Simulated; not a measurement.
# F6CrNb, PBEsol with spin-orbit coupling: a self-consistent calculation at fixed positions

Program: an electronic-structure code (development build), plane waves with its own PAW datasets. The cell is a known structure type with other elements put in, at an estimated volume. It was generated, and needn't be a real material. It carries a charge of -2 e.

## Input

Lengths are in Å, energies in eV and positions fractional. Keys for the starting density, mixing and convergence are left out.

```yaml
crystal:
  lattice:
    - [5.40613, 0.0, 0.0]
    - [-2.703065, 4.681851, 0.0]
    - [-2.703065, 1.560617, 4.67858]
  atoms:
    - { symbol: F, position: [0.3454, 0.2543, 0.2598] }
    - { symbol: F, position: [0.7457, 0.8313, 0.2598] }
    - { symbol: F, position: [0.1687, 0.6546, 0.2598] }
    - { symbol: F, position: [0.6546, 0.7457, 0.7402] }
    - { symbol: F, position: [0.2543, 0.1687, 0.7402] }
    - { symbol: F, position: [0.8313, 0.3454, 0.7402] }
    - { symbol: Cr, position: [0.0, 0.0, 0.0], spin: 3, spin_axis: [-0.48062, 0.27748, 0.83187] }
    - { symbol: Nb, position: [0.5, 0.5, 0.5], spin: 1, spin_axis: [-0.48062, 0.27748, 0.83187] }
kpoints:
  mp_grid: { grid: [4, 4, 4], shift: [0.0, 0.0, 0.0] }
magnetization:
  noncollinear: true
  spin_orbit: true
scf:
  occupations: { method: fermi_dirac }
hamiltonian:
  pseudopotentials: { kind: paw_fr }
  xc: pbesol
total_charge: -2
basis:
  ecutwfc: 420
```

## Result

- Free energy: -12637.1928 eV per cell, -1579.6491 eV per atom (its zero depends on the PAW datasets)
- Energy extrapolated to zero smearing: -12637.0754 eV per cell
- Valence electrons: 71
- k-points at the start of the run: 36
- Spin: spinor wavefunctions
- Total spin moment of the cell: about (-2.0, 1.1, 0.0) μB

Electrons near each atom are the smooth valence density's integral over a sphere (radii in Å: F 0.96, Cr 1.40, Nb 1.40). The spheres may overlap, only waves up to 11 Å⁻¹ are summed, and the values aren't ionic charges. The spin moments are the program's own, under a smooth weight round each atom that overlaps its neighbours', so an atom can show some of a neighbour's spin and they needn't add up to the total.

| Atom | Electrons | Spin moment (x, y, z), μB |
|---|---|---|
| F 1 | 6.81 | -0.03, -0.02, 0.00 |
| F 2 | 6.81 | -0.03, -0.02, 0.00 |
| F 3 | 6.81 | -0.03, -0.02, 0.00 |
| F 4 | 6.81 | -0.03, -0.02, 0.00 |
| F 5 | 6.81 | -0.03, -0.02, 0.00 |
| F 6 | 6.81 | -0.03, -0.02, 0.00 |
| Cr 7 | 13.72 | -2.73, 2.30, 0.04 |
| Nb 8 | 12.67 | 0.81, -1.03, -0.02 |

Long-wave Fourier components of the smooth valence density, as the integral over the cell of the density times exp(-iG·r), in electrons:

| h k l | d, Å | Re | Im |
|---|---|---|---|
| 0 0 1 | 4.679 | -0.40 | 0.00 |
| 0 1 0 | 4.441 | 0.75 | 0.00 |
| 1 0 0 | 4.441 | 0.75 | 0.00 |
| 1 -1 -1 | 4.441 | 0.75 | 0.00 |
| 0 1 1 | 3.895 | 28.1 | 0.00 |
| 1 0 -1 | 3.895 | 28.1 | 0.00 |
| 1 -1 0 | 3.895 | 28.1 | 0.00 |
| 0 1 -1 | 2.808 | 8.24 | 0.00 |
| 1 0 1 | 2.808 | 8.24 | 0.00 |
| 1 -1 -2 | 2.808 | 8.24 | 0.00 |
| 1 1 0 | 2.703 | 2.10 | 0.00 |
| 1 -2 -1 | 2.703 | 2.10 | 0.00 |
| 2 -1 -1 | 2.703 | 2.10 | 0.00 |
| 0 1 2 | 2.408 | 3.04 | 0.00 |

This state isn't known to be the ground state.
